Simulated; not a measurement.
# FeCl2, PBE +U: a self-consistent calculation at fixed positions

Program: an electronic-structure code (development build), plane waves with its own PAW datasets. The cell is a known structure type with other elements put in, then strained and with its atoms displaced. It was generated, and needn't be a real material.

## Input

Lengths are in Å, energies in eV and positions fractional. Keys for the starting density, mixing and convergence are left out.

```yaml
crystal:
  lattice:
    - [3.621574, 0.021461, -0.004716]
    - [-1.792202, 3.213161, -0.079625]
    - [-0.00778, -0.156174, 5.917863]
  atoms:
    - { symbol: Fe, position: [0.988555, 0.990212, 0.010213] }
    - { symbol: Cl, position: [0.303779, 0.746033, 0.275166] }
    - { symbol: Cl, position: [0.758761, 0.406554, 0.787625] }
kpoints:
  mp_grid: { grid: [6, 6, 3], shift: [0.0, 0.0, 0.5] }
magnetization:
  spin_polarized: true
scf:
  occupations: { method: fermi_dirac, width: 0.0527 }
hamiltonian:
  pseudopotentials: { kind: paw }
  xc: pbe
  hubbard:
    projectors: all-electron-ortho-atomic
    sites: [{ species: Fe, l: d, u_eff: 5.87 }]
basis:
  ecutwfc: 420
```

## Result

- Free energy: -6640.2426 eV per cell, -2213.4142 eV per atom (its zero depends on the PAW datasets)
- Energy extrapolated to zero smearing: -6640.2426 eV per cell
- Valence electrons: 30
- k-points at the start of the run: 56
- Spin: collinear
- Total spin moment of the cell: about 4.0 μB

Electrons near each atom are the smooth valence density's integral over a sphere (radii in Å: Fe 1.40, Cl 1.28). The spheres may overlap, only waves up to 11 Å⁻¹ are summed, and the values aren't ionic charges. The spin moments are the program's own, from other spheres that don't overlap.

| Atom | Electrons | Spin moment, μB |
|---|---|---|
| Fe 1 | 15.02 | 3.52 |
| Cl 2 | 6.23 | 0.06 |
| Cl 3 | 6.30 | 0.05 |

Eigenvalues of the Hubbard occupation matrices (spin up; spin down):

- Fe 1 3d: 1.00 1.00 1.00 1.00 1.00; 0.02 0.03 0.06 0.13 0.99

Long-wave Fourier components of the smooth valence density, as the integral over the cell of the density times exp(-iG·r), in electrons:

| h k l | d, Å | Re | Im |
|---|---|---|---|
| 0 0 1 | 5.912 | 14.6 | -1.05 |
| 0 1 0 | 3.220 | 8.30 | 2.46 |
| 1 0 0 | 3.172 | 10.5 | 1.03 |
| 1 -1 0 | 3.141 | 5.78 | -1.59 |
| 0 0 2 | 2.956 | 4.79 | 1.21 |
| 0 1 -1 | 2.892 | 5.22 | 3.11 |
| 1 0 -1 | 2.828 | 17.1 | 1.47 |
| 1 -1 1 | 2.801 | 14.4 | -0.29 |
| 0 1 1 | 2.768 | 14.8 | -3.32 |
| 1 0 1 | 2.764 | 5.04 | 2.47 |
| 1 -1 -1 | 2.747 | 7.20 | -1.05 |
| 0 1 -2 | 2.236 | 10.7 | 1.66 |
| 1 0 -2 | 2.193 | 9.85 | 1.98 |
| 1 -1 2 | 2.178 | 12.3 | -1.41 |

This state isn't known to be the ground state.
